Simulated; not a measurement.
# F6NaMnCs2, r2SCAN: a self-consistent calculation at fixed positions

Program: an electronic-structure code (development build), plane waves with its own PAW datasets. The cell is strained, with displaced atoms. It was generated, and needn't be a real material.

## Input

Lengths are in Å, energies in eV and positions fractional. Keys for the starting density, mixing and convergence are left out.

```yaml
crystal:
  lattice:
    - [0.012063, 4.270546, 4.456083]
    - [4.425721, -0.008284, 4.47643]
    - [4.426197, 4.291368, -0.008759]
  atoms:
    - { symbol: F, position: [0.782693, 0.239382, 0.206717] }
    - { symbol: F, position: [0.217809, 0.79115, 0.170411] }
    - { symbol: F, position: [0.187822, 0.805561, 0.775727] }
    - { symbol: F, position: [0.723758, 0.205292, 0.821485] }
    - { symbol: F, position: [0.272212, 0.208284, 0.784045] }
    - { symbol: F, position: [0.749712, 0.81664, 0.215097] }
    - { symbol: Na, position: [0.517771, 0.52334, 0.476901] }
    - { symbol: Mn, position: [0.990317, 0.043045, 0.969562] }
    - { symbol: Cs, position: [0.240623, 0.26166, 0.238755] }
    - { symbol: Cs, position: [0.70974, 0.755663, 0.734575] }
kpoints:
  mp_grid: { grid: [4, 4, 4], shift: [0.5, 0.5, 0.5] }
magnetization:
  spin_polarized: false
scf:
  occupations: { method: gaussian, width: 0.0122 }
  lower_state_search: "off"
hamiltonian:
  pseudopotentials: { kind: paw }
  xc: r2scan
basis:
  ecutwfc: 500
```

## Result

- Free energy: -21632.0101 eV per cell, -2163.2010 eV per atom (its zero depends on the PAW datasets)
- Energy extrapolated to zero smearing: -21632.0101 eV per cell
- Valence electrons: 84
- k-points at the start of the run: 32
- Spin: not polarised

Electrons near each atom are the smooth valence density's integral over a sphere (radii in Å: F 0.96, Na 1.40, Mn 1.40, Cs 1.40). The spheres may overlap, only waves up to 11 Å⁻¹ are summed, and the values aren't ionic charges.

| Atom | Electrons |
|---|---|
| F 1 | 6.73 |
| F 2 | 6.75 |
| F 3 | 6.73 |
| F 4 | 6.76 |
| F 5 | 6.71 |
| F 6 | 6.72 |
| Na 7 | 8.21 |
| Mn 8 | 15.27 |
| Cs 9 | 6.71 |
| Cs 10 | 6.71 |

Long-wave Fourier components of the smooth valence density, as its integral over the cell times exp(-iG·r), in electrons:

| h k l | d, Å | Re | Im |
|---|---|---|---|
| 0 0 1 | 5.081 | 16.2 | 1.56 |
| 0 1 0 | 5.080 | 14.9 | -2.88 |
| 1 1 1 | 5.067 | 11.6 | 1.49 |
| 1 0 0 | 5.048 | 6.95 | 1.91 |
| 1 1 0 | 4.471 | 21.3 | -1.92 |
| 0 1 1 | 4.420 | 22.6 | -0.75 |
| 1 0 1 | 4.285 | 23.0 | -0.41 |
| 1 2 1 | 3.147 | 13.2 | 2.49 |
| 1 0 -1 | 3.139 | 12.3 | -0.58 |
| 0 1 -1 | 3.104 | 15.3 | -8.73 |
| 2 1 1 | 3.083 | 12.7 | 0.19 |
| 1 1 2 | 3.081 | 15.0 | -0.67 |
| 1 -1 0 | 3.072 | 12.8 | 0.87 |
| 1 2 0 | 2.688 | 3.69 | 0.23 |

This state isn't known to be the ground state.
